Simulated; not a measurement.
# CdN2Br2, a composed functional: a self-consistent calculation at fixed positions

Program: an electronic-structure code (development build), plane waves with its own PAW datasets. The cell is strained, with displaced atoms. It was generated, and needn't be a real material.

## Input

Lengths are in Å, energies in eV and positions fractional. Keys for the starting density, mixing and convergence are left out.

```yaml
crystal:
  lattice:
    - [-4.127209, -0.005313, -0.017887]
    - [0.013016, -4.228746, 4.12558]
    - [0.024014, 4.254366, 4.151201]
  atoms:
    - { symbol: Cd, position: [0.002835, 0.012265, 0.008363] }
    - { symbol: "N", position: [0.002843, 0.747164, 0.225075] }
    - { symbol: "N", position: [0.981472, 0.195016, 0.761055] }
    - { symbol: Br, position: [0.476822, 0.230692, 0.22089] }
    - { symbol: Br, position: [0.515959, 0.761844, 0.782379] }
kpoints:
  mp_grid: { grid: [4, 3, 3], shift: [0.0, 0.5, 0.5] }
magnetization:
  spin_polarized: false
scf:
  occupations: { method: fermi_dirac }
  lower_state_search: "off"
hamiltonian:
  pseudopotentials: { kind: paw }
  xc: { exchange: { slater: 0.25, rpbe: 0.75 }, correlation: pbe }
basis:
  ecutwfc: 420
```

## Result

- Free energy: -14474.5090 eV per cell, -2894.9018 eV per atom (its zero depends on the PAW datasets)
- Energy extrapolated to zero smearing: -14474.3123 eV per cell
- Valence electrons: 44
- k-points at the start of the run: 19
- Spin: not polarised

Electrons near each atom are the smooth valence density's integral over a sphere (radii in Å: Cd 1.40, N 1.02, Br 1.40). The spheres may overlap, only waves up to 11 Å⁻¹ are summed, and the values aren't ionic charges.

| Atom | Electrons |
|---|---|
| Cd 1 | 19.21 |
| N 2 | 4.23 |
| N 3 | 4.39 |
| Br 4 | 5.93 |
| Br 5 | 5.87 |

Long-wave Fourier components of the smooth valence density, as its integral over the cell times exp(-iG·r), in electrons:

| h k l | d, Å | Re | Im |
|---|---|---|---|
| 0 0 1 | 5.942 | 20.7 | -0.89 |
| 0 1 0 | 5.906 | 20.0 | -1.08 |
| 0 1 -1 | 4.242 | 17.0 | -1.16 |
| 0 1 1 | 4.138 | 15.1 | -0.37 |
| 1 0 0 | 4.127 | 15.0 | -0.09 |
| 1 0 -1 | 3.403 | 15.1 | 0.45 |
| 1 -1 0 | 3.390 | 15.1 | 0.75 |
| 1 0 1 | 3.377 | 12.4 | -0.96 |
| 1 1 0 | 3.376 | 14.3 | -1.06 |
| 0 0 2 | 2.971 | 2.03 | -1.85 |
| 1 1 -1 | 2.962 | 1.91 | -2.00 |
| 1 -1 1 | 2.954 | 1.77 | 0.69 |
| 0 2 0 | 2.953 | 2.23 | -4.43 |
| 1 -1 -1 | 2.935 | 24.6 | 0.41 |

This state isn't known to be the ground state.
